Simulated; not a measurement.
# Mo2As4, r2SCAN: a self-consistent calculation at fixed positions

Program: an electronic-structure code (development build), plane waves with its own PAW datasets. The cell is a crystal's, with a point defect. It was generated, and needn't be a real material.

## Input

Lengths are in Å, energies in eV and positions fractional. Keys for the starting density, mixing and convergence are left out.

```yaml
crystal:
  lattice:
    - [0.034517, 3.380284, -0.025687]
    - [4.59632, -1.642722, -0.017957]
    - [-0.700864, 1.734656, -6.881849]
  atoms:
    - { symbol: Mo, position: [0.906484, 0.412956, 0.681606] }
    - { symbol: As, position: [0.095724, 0.576517, 0.295826] }
    - { symbol: Mo, position: [0.176379, 0.241156, 0.923579] }
    - { symbol: As, position: [0.836936, 0.753787, 0.015186] }
    - { symbol: As, position: [0.589258, 0.815658, 0.582671] }
    - { symbol: As, position: [0.363822, 0.145471, 0.36257] }
kpoints:
  mp_grid: { grid: [6, 4, 3], shift: [0.0, 0.0, 0.5] }
magnetization:
  spin_polarized: false
scf:
  occupations: { method: fermi_dirac, width: 0.0262 }
  lower_state_search: "off"
hamiltonian:
  pseudopotentials: { kind: paw }
  xc: r2scan
basis:
  ecutwfc: 500
```

## Result

- Free energy: -29390.4839 eV per cell, -4898.4140 eV per atom (its zero depends on the PAW datasets)
- Energy extrapolated to zero smearing: -29390.4783 eV per cell
- Valence electrons: 88
- k-points at the start of the run: 38
- Spin: not polarised

Electrons near each atom are the smooth valence density's integral over a sphere (radii in Å: Mo 1.40, As 1.40). The spheres may overlap, only waves up to 11 Å⁻¹ are summed, and the values aren't ionic charges.

| Atom | Electrons |
|---|---|
| Mo 1 | 12.80 |
| As 2 | 14.15 |
| Mo 3 | 12.68 |
| As 4 | 14.22 |
| As 5 | 14.15 |
| As 6 | 14.05 |

Long-wave Fourier components of the smooth valence density, as the integral over the cell of the density times exp(-iG·r), in electrons:

| h k l | d, Å | Re | Im |
|---|---|---|---|
| 0 0 1 | 6.873 | -5.23 | -1.10 |
| 0 1 0 | 4.591 | -6.64 | 3.49 |
| 0 1 -1 | 4.002 | -4.64 | 0.88 |
| 0 1 1 | 3.656 | 1.26 | 0.02 |
| 0 0 2 | 3.437 | 4.58 | 5.82 |
| 1 0 0 | 3.125 | 8.61 | -2.04 |
| 1 -1 1 | 3.102 | 5.71 | -0.56 |
| 1 0 1 | 3.098 | 1.20 | 2.46 |
| 1 -1 0 | 3.038 | 1.62 | -0.97 |
| 0 1 -2 | 2.890 | -4.97 | 7.14 |
| 1 -1 2 | 2.655 | 36.7 | 6.44 |
| 1 0 -1 | 2.645 | 26.1 | 3.36 |
| 0 1 2 | 2.631 | 28.7 | 11.8 |
| 1 0 2 | 2.596 | 16.1 | 11.9 |

This state isn't known to be the ground state.
